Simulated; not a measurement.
# Bi4Pd6S4, PBE: a self-consistent calculation at fixed positions

Program: an electronic-structure code (development build), plane waves with its own PAW datasets. The cell is a known structure type with other elements put in, then strained and with its atoms displaced. It was generated, and needn't be a real material.

## Input

Lengths are in Å, energies in eV and positions fractional. Keys for the starting density, mixing and convergence are left out.

```yaml
crystal:
  lattice:
    - [-3.949192, 4.228745, 4.231904]
    - [3.885826, -4.137112, 4.076905]
    - [4.146522, 4.334442, -4.140271]
  atoms:
    - { symbol: Bi, position: [0.481091, 0.021508, 0.471939] }
    - { symbol: Bi, position: [0.042272, 0.060369, 0.044389] }
    - { symbol: Bi, position: [0.973222, 0.477592, 0.532547] }
    - { symbol: Bi, position: [0.488124, 0.507331, 0.005147] }
    - { symbol: Pd, position: [0.257203, 0.550809, 0.322024] }
    - { symbol: Pd, position: [0.765774, 0.982963, 0.23596] }
    - { symbol: Pd, position: [0.301537, 0.239746, 0.542988] }
    - { symbol: Pd, position: [0.244663, 0.746243, 0.984488] }
    - { symbol: Pd, position: [0.534838, 0.290997, 0.240403] }
    - { symbol: Pd, position: [0.987716, 0.208636, 0.745824] }
    - { symbol: S, position: [0.925995, 0.479879, 0.995971] }
    - { symbol: S, position: [0.014747, 0.914781, 0.500813] }
    - { symbol: S, position: [0.537137, 0.518673, 0.531027] }
    - { symbol: S, position: [0.485962, 0.985817, 0.942615] }
kpoints:
  mp_grid: { grid: [3, 3, 3], shift: [0.0, 0.5, 0.5] }
magnetization:
  spin_polarized: false
scf:
  occupations: { method: fermi_dirac }
  lower_state_search: "off"
hamiltonian:
  pseudopotentials: { kind: paw }
  xc: pbe
basis:
  ecutwfc: 420
```

## Result

- Free energy: -95033.7994 eV per cell, -6788.1285 eV per atom (its zero depends on the PAW datasets)
- Energy extrapolated to zero smearing: -95033.7315 eV per cell
- Valence electrons: 192
- k-points at the start of the run: 14
- Spin: not polarised

Electrons near each atom are the smooth valence density's integral over a sphere (radii in Å: Bi 1.40, Pd 1.40, S 1.32). The spheres may overlap, only waves up to 11 Å⁻¹ are summed, and the values aren't ionic charges.

| Atom | Electrons |
|---|---|
| Bi 1 | 13.00 |
| Bi 2 | 12.79 |
| Bi 3 | 12.82 |
| Bi 4 | 12.82 |
| Pd 5 | 17.41 |
| Pd 6 | 17.36 |
| Pd 7 | 17.82 |
| Pd 8 | 17.56 |
| Pd 9 | 17.80 |
| Pd 10 | 17.51 |
| S 11 | 5.28 |
| S 12 | 5.40 |
| S 13 | 5.80 |
| S 14 | 5.55 |

Long-wave Fourier components of the smooth valence density, as its integral over the cell times exp(-iG·r), in electrons:

| h k l | d, Å | Re | Im |
|---|---|---|---|
| 1 0 0 | 6.027 | -4.21 | -27.6 |
| 0 0 1 | 5.997 | -4.76 | -25.1 |
| 0 1 -1 | 5.894 | -2.31 | 25.3 |
| 1 0 -1 | 5.819 | -4.12 | -24.5 |
| 0 1 0 | 5.725 | -0.06 | -28.3 |
| 1 -1 0 | 5.718 | 0.79 | 18.8 |
| 1 -1 1 | 4.277 | 0.72 | 6.30 |
| 1 1 -1 | 4.153 | -0.88 | -0.05 |
| 1 -1 -1 | 4.012 | 1.45 | 5.02 |
| 1 0 1 | 3.511 | 9.30 | 26.5 |
| 0 1 -2 | 3.478 | 8.69 | 25.9 |
| 1 1 0 | 3.420 | 13.6 | 18.3 |
| 2 -1 0 | 3.415 | -5.07 | 30.5 |
| 1 1 -2 | 3.409 | -2.68 | -28.1 |

This state isn't known to be the ground state.
